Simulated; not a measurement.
# Ba2YbReO6, a composed functional: a self-consistent calculation at fixed positions

Program: an electronic-structure code (development build), plane waves with its own PAW datasets. The cell is a slab in vacuum. It was generated, and needn't be a real material.

## Input

Lengths are in Å, energies in eV and positions fractional. Keys for the starting density, mixing and convergence are left out.

```yaml
crystal:
  lattice:
    - [5.84569, 0.0, 0.0]
    - [-2.912304, -5.052613, 0.0]
    - [0.0, 0.0, 16.357816]
  atoms:
    - { symbol: Ba, position: [0.391396, 0.625857, 0.108681] }
    - { symbol: Ba, position: [0.080481, 0.975514, 0.24821] }
    - { symbol: Yb, position: [0.725283, 0.294505, 0.179939] }
    - { symbol: Re, position: [0.04624, 0.958055, 0.037038] }
    - { symbol: O, position: [0.386826, 0.121275, 0.103067] }
    - { symbol: O, position: [0.886065, 0.125297, 0.106546] }
    - { symbol: O, position: [0.063486, 0.458986, 0.253222] }
    - { symbol: O, position: [0.582835, 0.474248, 0.25144] }
    - { symbol: O, position: [0.561216, 0.971994, 0.253039] }
    - { symbol: O, position: [0.881514, 0.629675, 0.108187] }
kpoints:
  mp_grid: { grid: [4, 4, 1], shift: [0.0, 0.5, 0.0] }
magnetization:
  spin_polarized: false
scf:
  occupations: { method: fermi_dirac }
  lower_state_search: "off"
hamiltonian:
  pseudopotentials: { kind: paw }
  xc: { exchange: { rpw86: 0.74, pbe: 0.26 }, correlation: pbe }
basis:
  ecutwfc: 420
```

## Result

- Free energy: -40179.6512 eV per cell, -4017.9651 eV per atom (its zero depends on the PAW datasets)
- Energy extrapolated to zero smearing: -40179.3508 eV per cell
- Valence electrons: 95
- k-points at the start of the run: 8
- Spin: not polarised

Electrons near each atom are the smooth valence density's integral over a sphere (radii in Å: Ba 1.40, Yb 1.40, Re 1.40, O 0.95). The spheres may overlap, only waves up to 11 Å⁻¹ are summed, and the values aren't ionic charges.

| Atom | Electrons |
|---|---|
| Ba 1 | 7.36 |
| Ba 2 | 7.34 |
| Yb 3 | 22.93 |
| Re 4 | 13.49 |
| O 5 | 5.63 |
| O 6 | 5.66 |
| O 7 | 5.49 |
| O 8 | 5.52 |
| O 9 | 5.51 |
| O 10 | 5.65 |

Long-wave Fourier components of the smooth valence density, as the integral over the cell of the density times exp(-iG·r), in electrons:

| h k l | d, Å | Re | Im |
|---|---|---|---|
| 0 0 1 | 16.358 | 45.4 | -69.3 |
| 0 0 2 | 8.179 | -22.5 | -48.1 |
| 0 0 3 | 5.453 | -20.4 | -0.09 |
| 1 0 0 | 5.065 | 7.80 | 16.1 |
| 1 -1 0 | 5.056 | -7.93 | -14.9 |
| 0 1 0 | 5.053 | 6.12 | -16.1 |
| 1 0 1 | 4.838 | 25.7 | 5.32 |
| 1 0 -1 | 4.838 | -7.89 | 4.81 |
| 1 -1 1 | 4.830 | -7.11 | 4.64 |
| 1 -1 -1 | 4.830 | 11.6 | -23.2 |
| 0 1 1 | 4.828 | -8.01 | -2.74 |
| 0 1 -1 | 4.828 | 25.0 | -7.03 |
| 1 0 2 | 4.306 | 24.0 | -16.9 |
| 1 0 -2 | 4.306 | -2.60 | -12.7 |

This state isn't known to be the ground state.
